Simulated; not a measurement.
# TlS2Cr, a composed functional: a self-consistent calculation at fixed positions

Program: an electronic-structure code (development build), plane waves with its own PAW datasets. The cell matches entry 1530653 of the Crystallography Open Database, at 1.029 times its volume per atom.

## Input

Lengths are in Å, energies in eV and positions fractional. Keys for the starting density, mixing and convergence are left out.

```yaml
crystal:
  lattice:
    - [1.78593302, 1.03110626, 7.37661006]
    - [-1.78593302, 1.03110626, 7.37661006]
    - [0.0, -2.06222261, 7.37661006]
  atoms:
    - { symbol: Tl, position: [0.1667, 0.1667, 0.1667] }
    - { symbol: S, position: [0.39, 0.39, 0.39] }
    - { symbol: Cr, position: [0.0, 0.0, 0.0] }
    - { symbol: S, position: [0.61, 0.61, 0.61] }
kpoints:
  mp_grid: { grid: [6, 6, 6], shift: [0.5, 0.5, 0.5] }
magnetization:
  spin_polarized: false
scf:
  occupations: { method: fermi_dirac }
  lower_state_search: "off"
hamiltonian:
  pseudopotentials: { kind: paw }
  xc: { exchange: r2scan, correlation: pbe }
basis:
  ecutwfc: 500
```

## Result

- Free energy: -16652.2282 eV per cell, -4163.0570 eV per atom (its zero depends on the PAW datasets)
- Energy extrapolated to zero smearing: -16652.1286 eV per cell
- Valence electrons: 39
- k-points at the start of the run: 28
- Spin: not polarised

Electrons near each atom are the smooth valence density's integral over a sphere (radii in Å: Tl 1.40, S 1.32, Cr 1.40). The spheres may overlap, only waves up to 11 Å⁻¹ are summed, and the values aren't ionic charges.

| Atom | Electrons |
|---|---|
| Tl 1 | 11.16 |
| S 2 | 5.42 |
| Cr 3 | 13.38 |
| S 4 | 5.42 |

Long-wave Fourier components of the smooth valence density, as its integral over the cell times exp(-iG·r), in electrons:

| h k l | d, Å | Re | Im |
|---|---|---|---|
| 1 1 1 | 7.377 | 6.55 | 0.01 |
| 2 2 2 | 3.688 | 14.9 | -0.01 |
| 0 1 0 | 3.063 | 8.76 | -6.14 |
| 1 0 0 | 3.063 | 8.76 | -6.14 |
| 0 0 1 | 3.063 | 8.76 | -6.14 |
| 0 1 1 | 2.979 | 6.84 | -5.97 |
| 1 0 1 | 2.979 | 6.84 | -5.97 |
| 1 1 0 | 2.979 | 6.84 | -5.97 |
| 1 2 1 | 2.700 | 1.60 | 5.35 |
| 1 1 2 | 2.700 | 1.60 | 5.35 |
| 2 1 1 | 2.700 | 1.60 | 5.35 |
| 1 2 2 | 2.535 | 14.5 | 4.93 |
| 2 1 2 | 2.535 | 14.5 | 4.93 |
| 2 2 1 | 2.535 | 14.5 | 4.93 |

This state isn't known to be the ground state.
